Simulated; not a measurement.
# CsHF2, Hartree-Fock: a self-consistent calculation at fixed positions

Program: an electronic-structure code (development build), plane waves with its own PAW datasets. The cell is a known structure type with other elements put in, at an estimated volume. It was generated, and needn't be a real material.

## Input

Lengths are in Å, energies in eV and positions fractional. Keys for the starting density, mixing and convergence are left out.

```yaml
crystal:
  lattice:
    - [1.332597, -3.658284, 0.0]
    - [0.0, 2.071845, -3.296409]
    - [4.355139, 3.658284, 0.0]
  atoms:
    - { symbol: Cs, position: [0.0, 0.0, 0.0] }
    - { symbol: H, position: [0.5, 0.5, 0.5] }
    - { symbol: F, position: [0.41, 0.59, 0.23] }
    - { symbol: F, position: [0.59, 0.41, 0.77] }
kpoints:
  mp_grid: { grid: [4, 4, 2], shift: [0, 0, 0] }
magnetization:
  spin_polarized: false
scf:
  occupations: { method: fermi_dirac, width: 0.1435 }
hamiltonian:
  pseudopotentials: { kind: paw }
  xc: hf
basis:
  ecutwfc: 420
```

## Result

The hybrid ran on the mesh above. Its free energy and density were then corrected to a 6×6×4 mesh, by adding the change that a PBE run showed between the two meshes.

- Free energy: -7220.2038 eV per cell, -1805.0509 eV per atom (its zero depends on the PAW datasets)
- Valence electrons: 24
- k-points at the start of the run: 14
- Spin: not polarised

Electrons near each atom are the smooth valence density's integral over a sphere (radii in Å: Cs 1.40, H 0.66, F 0.96). The spheres may overlap, only waves up to 11 Å⁻¹ are summed, and the values aren't ionic charges.

| Atom | Electrons |
|---|---|
| Cs 1 | 6.84 |
| H 2 | 0.40 |
| F 3 | 6.84 |
| F 4 | 6.84 |

Long-wave Fourier components of the smooth valence density, as the integral over the cell of the density times exp(-iG·r), in electrons:

| h k l | d, Å | Re | Im |
|---|---|---|---|
| 0 0 1 | 5.225 | 7.14 | 0.00 |
| 0 1 0 | 3.296 | -6.69 | 0.00 |
| 1 -1 -1 | 3.296 | -6.69 | 0.00 |
| 1 0 0 | 3.296 | -6.69 | 0.00 |
| 0 1 1 | 3.097 | 8.53 | 0.00 |
| 1 0 -1 | 3.097 | 8.53 | 0.00 |
| 1 -1 0 | 3.097 | 8.53 | 0.00 |
| 0 0 2 | 2.612 | -7.63 | 0.00 |
| 0 1 -1 | 2.556 | -4.11 | 0.00 |
| 1 -1 -2 | 2.556 | -4.11 | 0.00 |
| 1 0 1 | 2.556 | -4.11 | 0.00 |
| 0 1 2 | 2.296 | 9.93 | 0.00 |
| 1 0 -2 | 2.296 | 9.93 | 0.00 |
| 1 -1 1 | 2.296 | 9.93 | 0.00 |

This state isn't known to be the ground state.
